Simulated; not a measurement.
# Cl12Ir4, r2SCAN: a self-consistent calculation at fixed positions

Program: an electronic-structure code (development build), plane waves with its own PAW datasets. The cell is a known structure type with other elements put in, at an estimated volume. It was generated, and needn't be a real material.

## Input

Lengths are in Å, energies in eV and positions fractional. Keys for the starting density, mixing and convergence are left out.

```yaml
crystal:
  lattice:
    - [-4.551772, 4.551772, 4.551772]
    - [4.551772, -4.551772, 4.551772]
    - [4.551772, 4.551772, -4.551772]
  atoms:
    - { symbol: Cl, position: [0.5, 0.157, 0.343] }
    - { symbol: Cl, position: [0.814, 0.157, 0.657] }
    - { symbol: Cl, position: [0.5, 0.843, 0.657] }
    - { symbol: Cl, position: [0.186, 0.843, 0.343] }
    - { symbol: Cl, position: [0.343, 0.5, 0.157] }
    - { symbol: Cl, position: [0.657, 0.814, 0.157] }
    - { symbol: Cl, position: [0.657, 0.5, 0.843] }
    - { symbol: Cl, position: [0.343, 0.186, 0.843] }
    - { symbol: Cl, position: [0.157, 0.343, 0.5] }
    - { symbol: Cl, position: [0.157, 0.657, 0.814] }
    - { symbol: Cl, position: [0.843, 0.657, 0.5] }
    - { symbol: Cl, position: [0.843, 0.343, 0.186] }
    - { symbol: Ir, position: [0.5, 0.5, 0.5] }
    - { symbol: Ir, position: [0.0, 0.0, 0.5] }
    - { symbol: Ir, position: [0.5, 0.0, 0.0] }
    - { symbol: Ir, position: [0.0, 0.5, 0.0] }
kpoints:
  mp_grid: { grid: [3, 3, 3], shift: [0.0, 0.0, 0.0] }
magnetization:
  spin_polarized: false
scf:
  occupations: { method: fermi_dirac }
  lower_state_search: "off"
hamiltonian:
  pseudopotentials: { kind: paw }
  xc: r2scan
basis:
  ecutwfc: 500
```

## Result

- Free energy: -60798.8115 eV per cell, -3799.9257 eV per atom (its zero depends on the PAW datasets)
- Energy extrapolated to zero smearing: -60798.7678 eV per cell
- Valence electrons: 152
- k-points at the start of the run: 4
- Spin: not polarised

Electrons near each atom are the smooth valence density's integral over a sphere (radii in Å: Cl 1.28, Ir 1.40). The spheres may overlap, only waves up to 11 Å⁻¹ are summed, and the values aren't ionic charges.

| Atom | Electrons |
|---|---|
| Cl 1 | 6.14 |
| Cl 2 | 6.14 |
| Cl 3 | 6.14 |
| Cl 4 | 6.14 |
| Cl 5 | 6.14 |
| Cl 6 | 6.14 |
| Cl 7 | 6.14 |
| Cl 8 | 6.14 |
| Cl 9 | 6.14 |
| Cl 10 | 6.14 |
| Cl 11 | 6.14 |
| Cl 12 | 6.14 |
| Ir 13 | 15.44 |
| Ir 14 | 15.44 |
| Ir 15 | 15.44 |
| Ir 16 | 15.44 |

Long-wave Fourier components of the smooth valence density, as the integral over the cell of the density times exp(-iG·r), in electrons:

| h k l | d, Å | Re | Im |
|---|---|---|---|
| 1 0 -1 | 6.437 | -7.21 | 0.00 |
| 1 -1 0 | 6.437 | -7.21 | 0.00 |
| 0 0 1 | 6.437 | -7.21 | 0.00 |
| 0 1 0 | 6.437 | -7.21 | 0.00 |
| 0 1 -1 | 6.437 | -7.21 | 0.00 |
| 1 0 0 | 6.437 | -7.21 | 0.00 |
| 1 -1 -1 | 4.552 | -47.8 | 0.00 |
| 1 1 -1 | 4.552 | -47.8 | 0.00 |
| 1 -1 1 | 4.552 | -47.8 | 0.00 |
| 1 0 -2 | 3.716 | -5.33 | 0.00 |
| 1 -2 0 | 3.716 | -5.33 | 0.00 |
| 2 -1 -1 | 3.716 | -5.33 | 0.00 |
| 0 1 1 | 3.716 | -5.33 | 0.00 |
| 0 1 -2 | 3.716 | -5.33 | 0.00 |

This state isn't known to be the ground state.
